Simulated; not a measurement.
# AgEu, PBE: a self-consistent calculation at fixed positions

Program: an electronic-structure code (development build), plane waves with its own PAW datasets. The cell is a known structure type with other elements put in, at an estimated volume. It was generated, and needn't be a real material.

## Input

Lengths are in Å, energies in eV and positions fractional. Keys for the starting density, mixing and convergence are left out.

```yaml
crystal:
  lattice:
    - [3.721475, 0.0, 0.0]
    - [0.0, 3.721475, 0.0]
    - [0.0, 0.0, 3.721475]
  atoms:
    - { symbol: Ag, position: [0.0, 0.0, 0.0] }
    - { symbol: Eu, position: [0.5, 0.5, 0.5] }
kpoints:
  mp_grid: { grid: [5, 5, 5], shift: [0.5, 0.5, 0.5] }
magnetization:
  spin_polarized: false
scf:
  occupations: { method: gaussian, width: 0.0146 }
  lower_state_search: "off"
hamiltonian:
  pseudopotentials: { kind: paw }
  xc: pbe
basis:
  ecutwfc: 420
```

## Result

- Free energy: -16350.5081 eV per cell, -8175.2541 eV per atom (its zero depends on the PAW datasets)
- Energy extrapolated to zero smearing: -16350.5068 eV per cell
- Valence electrons: 36
- k-points at the start of the run: 10
- Spin: not polarised

Electrons near each atom are the smooth valence density's integral over a sphere (radii in Å: Ag 1.40, Eu 1.40). The spheres may overlap, only waves up to 11 Å⁻¹ are summed, and the values aren't ionic charges.

| Atom | Electrons |
|---|---|
| Ag 1 | 18.08 |
| Eu 2 | 14.74 |

Long-wave Fourier components of the smooth valence density, as the integral over the cell of the density times exp(-iG·r), in electrons:

| h k l | d, Å | Re | Im |
|---|---|---|---|
| 0 0 1 | 3.721 | 3.10 | 0.00 |
| 0 1 0 | 3.721 | 3.10 | 0.00 |
| 1 0 0 | 3.721 | 3.10 | 0.00 |
| 0 1 1 | 2.631 | 19.8 | 0.00 |
| 0 1 -1 | 2.631 | 19.8 | 0.00 |
| 1 0 1 | 2.631 | 19.8 | 0.00 |
| 1 0 -1 | 2.631 | 19.8 | 0.00 |
| 1 1 0 | 2.631 | 19.8 | 0.00 |
| 1 -1 0 | 2.631 | 19.8 | 0.00 |
| 1 1 1 | 2.149 | 2.39 | 0.00 |
| 1 1 -1 | 2.149 | 2.39 | 0.00 |
| 1 -1 1 | 2.149 | 2.39 | 0.00 |
| 1 -1 -1 | 2.149 | 2.39 | 0.00 |
| 0 0 2 | 1.861 | 12.7 | 0.00 |

A later search on this cell and these settings reached a state 15 meV per atom lower, so the state above isn't the ground state. Spin polarisation was switched off, and a magnetic state may lie much lower.
